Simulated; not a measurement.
# Cs2ScBaF6, PBE: a self-consistent calculation at fixed positions

Program: an electronic-structure code (development build), plane waves with its own PAW datasets. The cell is disordered. It was generated, and needn't be a real material.

## Input

Lengths are in Å, energies in eV and positions fractional. Keys for the starting density, mixing and convergence are left out.

```yaml
crystal:
  lattice:
    - [6.518887, -0.847769, -0.01935]
    - [-0.723133, 6.174778, -0.141028]
    - [-0.294352, 0.077326, 5.269245]
  atoms:
    - { symbol: Cs, position: [0.267908, 0.142419, 0.854738] }
    - { symbol: Cs, position: [0.742043, 0.65137, 0.773096] }
    - { symbol: Sc, position: [0.296577, 0.809394, 0.365472] }
    - { symbol: Ba, position: [0.901123, 0.303243, 0.285241] }
    - { symbol: F, position: [0.296923, 0.443095, 0.46296] }
    - { symbol: F, position: [0.362671, 0.715105, 0.924815] }
    - { symbol: F, position: [0.177684, 0.558634, 0.699746] }
    - { symbol: F, position: [0.636177, 0.994232, 0.504737] }
    - { symbol: F, position: [0.276921, 0.492688, 0.156196] }
    - { symbol: F, position: [0.524646, 0.479011, 0.191076] }
kpoints:
  mp_grid: { grid: [3, 3, 4], shift: [0.0, 0.0, 0.0] }
magnetization:
  spin_polarized: false
scf:
  occupations: { method: fermi_dirac }
  lower_state_search: "off"
hamiltonian:
  pseudopotentials: { kind: paw }
  xc: pbe
basis:
  ecutwfc: 420
```

## Result

- Free energy: -24272.1746 eV per cell, -2427.2175 eV per atom (its zero depends on the PAW datasets)
- Energy extrapolated to zero smearing: -24272.0689 eV per cell
- Valence electrons: 81
- k-points at the start of the run: 19
- Spin: not polarised

Electrons near each atom are the smooth valence density's integral over a sphere (radii in Å: Cs 1.40, Sc 1.40, Ba 1.40, F 0.96). The spheres may overlap, only waves up to 11 Å⁻¹ are summed, and the values aren't ionic charges.

| Atom | Electrons |
|---|---|
| Cs 1 | 6.73 |
| Cs 2 | 6.72 |
| Sc 3 | 9.29 |
| Ba 4 | 7.37 |
| F 5 | 6.76 |
| F 6 | 6.70 |
| F 7 | 6.72 |
| F 8 | 6.68 |
| F 9 | 6.81 |
| F 10 | 6.73 |

Long-wave Fourier components of the smooth valence density, as its integral over the cell times exp(-iG·r), in electrons:

| h k l | d, Å | Re | Im |
|---|---|---|---|
| 1 0 0 | 6.364 | -13.2 | -22.6 |
| 0 1 0 | 6.031 | -19.3 | 7.75 |
| 0 0 1 | 5.268 | -5.82 | -6.06 |
| 1 -1 0 | 5.033 | -5.65 | 19.8 |
| 1 0 -1 | 4.188 | 0.16 | -6.80 |
| 0 1 -1 | 4.001 | 1.01 | -4.48 |
| 1 0 1 | 3.939 | -2.89 | 1.89 |
| 0 1 1 | 3.935 | -12.4 | 6.29 |
| 1 1 0 | 3.926 | 7.07 | 4.92 |
| 1 -1 -1 | 3.705 | 4.20 | -7.76 |
| 1 -1 1 | 3.576 | 13.4 | -4.64 |
| 1 1 -1 | 3.225 | 7.05 | 5.46 |
| 2 0 0 | 3.182 | -20.3 | 5.91 |
| 2 -1 0 | 3.149 | 6.35 | 2.34 |

This state isn't known to be the ground state.
